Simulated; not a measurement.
# Co4In2, LDA: a self-consistent calculation at fixed positions

Program: an electronic-structure code (development build), plane waves with its own PAW datasets. The cell is a known structure type with other elements put in, then strained and with its atoms displaced. It was generated, and needn't be a real material.

## Input

Lengths are in Å, energies in eV and positions fractional. Keys for the starting density, mixing and convergence are left out.

```yaml
crystal:
  lattice:
    - [2.141464, 3.628094, -0.017589]
    - [-2.022394, 3.559349, -0.01235]
    - [-0.006407, -0.02114, 5.328012]
  atoms:
    - { symbol: Co, position: [0.903871, 0.006432, 0.023997], spin: 3, spin_axis: [0.22699, 0.38283, 0.8955] }
    - { symbol: Co, position: [0.011252, 0.931255, 0.463028], spin: 3, spin_axis: [0.22765, 0.38741, -0.89336] }
    - { symbol: In, position: [0.32389, 0.362705, 0.249614] }
    - { symbol: In, position: [0.627225, 0.684366, 0.800648] }
    - { symbol: Co, position: [0.319438, 0.33866, 0.727004], spin: 3, spin_axis: [0.22699, 0.38283, 0.8955] }
    - { symbol: Co, position: [0.628131, 0.686683, 0.269838], spin: 3, spin_axis: [0.22765, 0.38741, -0.89336] }
kpoints:
  mp_grid: { grid: [5, 5, 4], shift: [0.0, 0.0, 0.5] }
magnetization:
  noncollinear: true
  spin_orbit: false
scf:
  occupations: { method: methfessel_paxton, width: 0.0935 }
hamiltonian:
  pseudopotentials: { kind: paw }
  xc: lda
basis:
  ecutwfc: 420
```

## Result

- Free energy: -31162.3740 eV per cell, -5193.7290 eV per atom (its zero depends on the PAW datasets)
- Energy extrapolated to zero smearing: -31162.3734 eV per cell
- Valence electrons: 94
- k-points at the start of the run: 50
- Spin: spinor wavefunctions
- Total spin moment of the cell: about (2.1, 3.5, -0.4) μB

Electrons near each atom are the smooth valence density's integral over a sphere (radii in Å: Co 1.39, In 1.40). The spheres may overlap, only waves up to 11 Å⁻¹ are summed, and the values aren't ionic charges. The spin moments are the program's own, under a smooth weight round each atom that overlaps its neighbours', so an atom can show some of a neighbour's spin and they needn't add up to the total.

| Atom | Electrons | Spin moment (x, y, z), μB |
|---|---|---|
| Co 1 | 16.87 | 0.53, 0.89, -0.10 |
| Co 2 | 16.80 | 0.69, 1.18, -0.14 |
| In 3 | 12.19 | 0.00, 0.01, 0.00 |
| In 4 | 11.98 | 0.00, -0.01, 0.00 |
| Co 5 | 16.91 | 0.41, 0.70, -0.08 |
| Co 6 | 17.12 | 0.44, 0.75, -0.09 |

Long-wave Fourier components of the smooth valence density, as its integral over the cell times exp(-iG·r), in electrons:

| h k l | d, Å | Re | Im |
|---|---|---|---|
| 0 0 1 | 5.328 | -0.49 | -6.41 |
| 1 0 0 | 3.654 | -0.46 | 2.76 |
| 1 1 0 | 3.592 | 4.78 | 11.1 |
| 0 1 0 | 3.551 | 4.38 | 7.54 |
| 1 0 -1 | 3.022 | -11.1 | 13.0 |
| 1 0 1 | 3.005 | 7.54 | 7.52 |
| 1 1 -1 | 2.990 | 6.11 | 6.04 |
| 1 1 1 | 2.967 | -6.56 | -5.85 |
| 0 1 -1 | 2.958 | -9.05 | 0.86 |
| 0 1 1 | 2.952 | 13.0 | -7.63 |
| 0 0 2 | 2.664 | -13.2 | 5.31 |
| 1 0 -2 | 2.159 | 37.9 | 8.89 |
| 1 1 -2 | 2.148 | 21.8 | 7.20 |
| 1 0 2 | 2.146 | 28.6 | 7.67 |

This state isn't known to be the ground state.
